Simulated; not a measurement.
# I2, PBE: a self-consistent calculation at fixed positions

Program: an electronic-structure code (development build), plane waves with its own PAW datasets. The system is an isolated atom, molecule or cluster in a periodic box.

## Input

Lengths are in Å, energies in eV and positions fractional. Keys for the starting density, mixing and convergence are left out.

```yaml
crystal:
  lattice:
    - [11.611939, 0.0, 0.0]
    - [0.0, 8.595133, 0.0]
    - [0.0, 0.0, 8.429758]
  atoms:
    - { symbol: I, position: [0.119627, 0.52191, 0.521347] }
    - { symbol: I, position: [0.954744, 0.462256, 0.872194] }
kpoints:
  mp_grid: { grid: [1, 1, 1], shift: [0.0, 0.0, 0.0] }
magnetization:
  spin_polarized: false
scf:
  occupations: { method: fermi_dirac }
  lower_state_search: "off"
hamiltonian:
  pseudopotentials: { kind: paw }
  xc: pbe
basis:
  ecutwfc: 420
```

## Result

- Free energy: -15024.1444 eV per cell, -7512.0722 eV per atom (its zero depends on the PAW datasets)
- Energy extrapolated to zero smearing: -15024.0270 eV per cell
- Valence electrons: 34
- k-points at the start of the run: 1
- Spin: not polarised

Electrons near each atom are the smooth valence density's integral over a sphere (radii in Å: I 1.40). The spheres may overlap, only waves up to 11 Å⁻¹ are summed, and the values aren't ionic charges.

| Atom | Electrons |
|---|---|
| I 1 | 14.87 |
| I 2 | 14.87 |

Long-wave Fourier components of the smooth valence density, as its integral over the cell times exp(-iG·r), in electrons:

| h k l | d, Å | Re | Im |
|---|---|---|---|
| 1 0 0 | 11.612 | 27.6 | -6.56 |
| 0 1 0 | 8.595 | -30.8 | -1.54 |
| 0 0 1 | 8.430 | -4.68 | 13.5 |
| 1 1 0 | 6.909 | -22.6 | 4.21 |
| 1 -1 0 | 6.909 | -27.4 | 7.98 |
| 1 0 1 | 6.822 | -2.53 | 25.0 |
| 1 0 -1 | 6.822 | 0.76 | 1.18 |
| 0 1 1 | 6.018 | 6.68 | -16.5 |
| 0 1 -1 | 6.018 | 2.30 | 7.86 |
| 2 0 0 | 5.806 | 13.2 | -6.65 |
| 1 1 1 | 5.343 | 3.87 | -25.5 |
| 1 1 -1 | 5.343 | -3.24 | -5.69 |
| 1 -1 1 | 5.343 | 1.03 | -20.1 |
| 1 -1 -1 | 5.343 | 2.29 | 3.22 |

This state isn't known to be the ground state.
